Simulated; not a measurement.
# Te4Cd4Sn2Ir2, r2SCAN: a self-consistent calculation at fixed positions

Program: an electronic-structure code (development build), plane waves with its own PAW datasets. The cell is a stack of two films. It was generated, and needn't be a real material.

## Input

Lengths are in Å, energies in eV and positions fractional. Keys for the starting density, mixing and convergence are left out.

```yaml
crystal:
  lattice:
    - [4.191423, -0.009902, -0.053851]
    - [2.087136, 3.629875, 0.00583]
    - [-0.27318, 0.19187, 21.127681]
  atoms:
    - { symbol: Te, position: [0.261183, 0.909401, 0.117194] }
    - { symbol: Te, position: [0.578855, 0.289155, 0.309442] }
    - { symbol: Te, position: [0.841486, 0.595211, 0.499047] }
    - { symbol: Te, position: [0.237509, 0.93016, 0.691475] }
    - { symbol: Cd, position: [0.950847, 0.589069, 0.064855] }
    - { symbol: Cd, position: [0.21914, 0.946346, 0.264194] }
    - { symbol: Cd, position: [0.561726, 0.287068, 0.455984] }
    - { symbol: Cd, position: [0.93721, 0.532965, 0.64314] }
    - { symbol: Sn, position: [0.668231, 0.126703, 0.795003] }
    - { symbol: Sn, position: [0.983279, 0.488742, 0.913258] }
    - { symbol: Ir, position: [0.350106, 0.751238, 0.978122] }
    - { symbol: Ir, position: [0.264608, 0.854797, 0.848826] }
kpoints:
  mp_grid: { grid: [5, 5, 1], shift: [0.5, 0.0, 0.0] }
magnetization:
  spin_polarized: false
scf:
  occupations: { method: fermi_dirac, width: 0.0161 }
  lower_state_search: "off"
hamiltonian:
  pseudopotentials: { kind: paw }
  xc: r2scan
basis:
  ecutwfc: 500
```

## Result

- Free energy: -97025.0829 eV per cell, -8085.4236 eV per atom (its zero depends on the PAW datasets)
- Energy extrapolated to zero smearing: -97025.0808 eV per cell
- Valence electrons: 206
- k-points at the start of the run: 13
- Spin: not polarised

Electrons near each atom are the smooth valence density's integral over a sphere (radii in Å: Te 1.40, Cd 1.40, Sn 1.40, Ir 1.40). The spheres may overlap, only waves up to 11 Å⁻¹ are summed, and the values aren't ionic charges.

| Atom | Electrons |
|---|---|
| Te 1 | 14.28 |
| Te 2 | 14.33 |
| Te 3 | 14.43 |
| Te 4 | 14.36 |
| Cd 5 | 18.95 |
| Cd 6 | 18.91 |
| Cd 7 | 19.02 |
| Cd 8 | 18.95 |
| Sn 9 | 12.39 |
| Sn 10 | 12.32 |
| Ir 11 | 15.88 |
| Ir 12 | 16.16 |

Long-wave Fourier components of the smooth valence density, as its integral over the cell times exp(-iG·r), in electrons:

| h k l | d, Å | Re | Im |
|---|---|---|---|
| 0 0 1 | 21.120 | 11.6 | 8.24 |
| 0 0 2 | 10.560 | 5.93 | 4.61 |
| 0 0 3 | 7.040 | 7.36 | -2.39 |
| 0 0 4 | 5.280 | 9.14 | -4.80 |
| 0 0 5 | 4.224 | -47.7 | -53.0 |
| 1 0 0 | 3.637 | 10.4 | -18.1 |
| 0 1 0 | 3.634 | -4.92 | 21.0 |
| 1 1 0 | 3.623 | 6.33 | -22.6 |
| 1 0 -1 | 3.603 | 19.1 | -46.5 |
| 0 1 1 | 3.592 | 0.00 | 27.0 |
| 1 1 -1 | 3.579 | -0.46 | -3.11 |
| 0 1 -1 | 3.571 | 21.4 | 40.2 |
| 1 0 1 | 3.566 | 7.92 | -16.6 |
| 1 1 1 | 3.563 | 6.75 | -32.8 |

This state isn't known to be the ground state.
